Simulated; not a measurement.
# Cl5BrK2Ti, PBE with spin-orbit coupling: a self-consistent calculation at fixed positions

Program: an electronic-structure code (development build), plane waves with its own PAW datasets. The cell is a crystal's, with a point defect. It was generated, and needn't be a real material.

## Input

Lengths are in Å, energies in eV and positions fractional. Keys for the starting density, mixing and convergence are left out.

```yaml
crystal:
  lattice:
    - [0.03278, 4.847332, 4.847356]
    - [4.6762, -0.091012, 4.971148]
    - [4.609329, 4.904254, -0.024141]
  atoms:
    - { symbol: Cl, position: [0.759985, 0.235836, 0.248894] }
    - { symbol: Br, position: [0.234783, 0.755927, 0.252119] }
    - { symbol: Cl, position: [0.248927, 0.753523, 0.762471] }
    - { symbol: Cl, position: [0.756067, 0.237813, 0.770292] }
    - { symbol: Cl, position: [0.24082, 0.244232, 0.764368] }
    - { symbol: Cl, position: [0.754763, 0.765834, 0.242945] }
    - { symbol: K, position: [0.256971, 0.246838, 0.243363] }
    - { symbol: K, position: [0.755168, 0.752469, 0.742081] }
    - { symbol: Ti, position: [0.992142, 0.000981, 0.007698] }
kpoints:
  mp_grid: { grid: [4, 3, 3], shift: [0.5, 0.0, 0.5] }
magnetization:
  noncollinear: true
  spin_orbit: true
scf:
  occupations: { method: cold, width: 0.2264 }
hamiltonian:
  pseudopotentials: { kind: paw_fr }
  xc: pbe
basis:
  ecutwfc: 420
```

## Result

- Free energy: -13771.6051 eV per cell, -1530.1783 eV per atom (its zero depends on the PAW datasets)
- Energy extrapolated to zero smearing: -13771.6051 eV per cell
- Valence electrons: 72
- k-points at the start of the run: 18
- Spin: spinor wavefunctions, with every site's spin moment under 0.01 μB

Electrons near each atom are the smooth valence density's integral over a sphere (radii in Å: Cl 1.28, Br 1.40, K 1.40, Ti 1.40). The spheres may overlap, only waves up to 11 Å⁻¹ are summed, and the values aren't ionic charges.

| Atom | Electrons |
|---|---|
| Cl 1 | 6.29 |
| Br 2 | 6.18 |
| Cl 3 | 6.26 |
| Cl 4 | 6.25 |
| Cl 5 | 6.23 |
| Cl 6 | 6.26 |
| K 7 | 7.80 |
| K 8 | 7.80 |
| Ti 9 | 11.29 |

Long-wave Fourier components of the smooth valence density, as its integral over the cell times exp(-iG·r), in electrons:

| h k l | d, Å | Re | Im |
|---|---|---|---|
| 0 1 0 | 5.668 | 12.4 | -0.37 |
| 0 0 1 | 5.561 | 11.8 | -0.19 |
| 1 1 1 | 5.534 | 11.8 | 0.21 |
| 1 0 0 | 5.482 | 11.4 | 0.80 |
| 1 0 1 | 4.920 | 7.11 | -0.42 |
| 1 1 0 | 4.919 | 6.29 | 1.68 |
| 0 1 1 | 4.626 | 6.06 | -2.23 |
| 0 1 -1 | 3.532 | 11.5 | -0.26 |
| 2 1 1 | 3.428 | 11.4 | -0.22 |
| 1 2 1 | 3.405 | 10.2 | 0.59 |
| 1 -1 0 | 3.381 | 11.4 | 0.85 |
| 1 1 2 | 3.359 | 11.4 | 0.96 |
| 1 0 -1 | 3.335 | 9.98 | 0.21 |
| 1 2 0 | 2.993 | 6.46 | -0.24 |

This state isn't known to be the ground state.
